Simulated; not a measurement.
# Fe2Al4O8, PBE: a self-consistent calculation at fixed positions

Program: an electronic-structure code (development build), plane waves with its own PAW datasets. The cell is a slab in vacuum. It was generated, and needn't be a real material.

## Input

Lengths are in Å, energies in eV and positions fractional. Keys for the starting density, mixing and convergence are left out.

```yaml
crystal:
  lattice:
    - [5.807797, 0.0, 0.0]
    - [2.78447, 5.152604, 0.0]
    - [0.0, 0.0, 20.87288529]
  atoms:
    - { symbol: Fe, position: [0.350661, 0.38229, 0.54651509] }
    - { symbol: Fe, position: [0.99902, 0.083439, 0.49465947] }
    - { symbol: Al, position: [0.500258, 0.557749, 0.42649804] }
    - { symbol: Al, position: [0.035322, 0.555074, 0.40999853] }
    - { symbol: Al, position: [0.668938, 0.732631, 0.52827161] }
    - { symbol: Al, position: [0.54272, 0.069996, 0.40722688] }
    - { symbol: O, position: [0.506564, 0.573782, 0.59277312] }
    - { symbol: O, position: [0.397438, 0.822386, 0.46796226] }
    - { symbol: O, position: [0.333729, 0.38408, 0.4630526] }
    - { symbol: O, position: [0.792819, 0.412236, 0.46083734] }
    - { symbol: O, position: [0.982775, 0.536385, 0.57994378] }
    - { symbol: O, position: [0.851759, 0.82216, 0.46092604] }
    - { symbol: O, position: [0.514576, 0.017484, 0.57509144] }
    - { symbol: O, position: [0.002603, 0.050077, 0.57934094] }
kpoints:
  mp_grid: { grid: [4, 4, 1], shift: [0.0, 0.5, 0.0] }
magnetization:
  spin_polarized: false
scf:
  occupations: { method: fermi_dirac }
  lower_state_search: "off"
hamiltonian:
  pseudopotentials: { kind: paw }
  xc: pbe
efield:
  axis: 3
  dipole_correction: true
  amplitude: -0.152
basis:
  ecutwfc: 420
```

## Result

- Free energy: -15642.5278 eV per cell, -1117.3234 eV per atom (its zero depends on the PAW datasets)
- Energy extrapolated to zero smearing: -15642.2802 eV per cell
- Valence electrons: 92
- k-points at the start of the run: 8
- Spin: not polarised

Electrons near each atom are the smooth valence density's integral over a sphere (radii in Å: Fe 1.40, Al 1.40, O 0.95). The spheres may overlap, only waves up to 11 Å⁻¹ are summed, and the values aren't ionic charges.

| Atom | Electrons |
|---|---|
| Fe 1 | 16.15 |
| Fe 2 | 16.03 |
| Al 3 | 4.49 |
| Al 4 | 2.80 |
| Al 5 | 3.44 |
| Al 6 | 2.08 |
| O 7 | 5.38 |
| O 8 | 5.85 |
| O 9 | 5.88 |
| O 10 | 5.84 |
| O 11 | 5.44 |
| O 12 | 5.79 |
| O 13 | 5.55 |
| O 14 | 5.32 |

Long-wave Fourier components of the smooth valence density, as its integral over the cell times exp(-iG·r), in electrons:

| h k l | d, Å | Re | Im |
|---|---|---|---|
| 0 0 1 | 20.873 | -85.2 | 6.56 |
| 0 0 2 | 10.436 | 67.1 | -11.4 |
| 0 0 3 | 6.958 | -43.6 | 12.8 |
| 0 0 4 | 5.218 | 20.9 | -9.66 |
| 0 1 0 | 5.153 | -3.47 | -9.47 |
| 1 0 0 | 5.109 | 0.87 | -6.73 |
| 1 1 0 | 5.009 | 6.26 | 4.22 |
| 0 1 1 | 5.002 | 4.58 | 7.52 |
| 0 1 -1 | 5.002 | 0.31 | 11.4 |
| 1 0 1 | 4.963 | 1.35 | 4.45 |
| 1 0 -1 | 4.963 | -4.65 | 8.62 |
| 1 1 1 | 4.871 | -8.17 | -3.81 |
| 1 1 -1 | 4.871 | -4.82 | -3.75 |
| 0 1 2 | 4.620 | -4.00 | -5.85 |

This state isn't known to be the ground state.
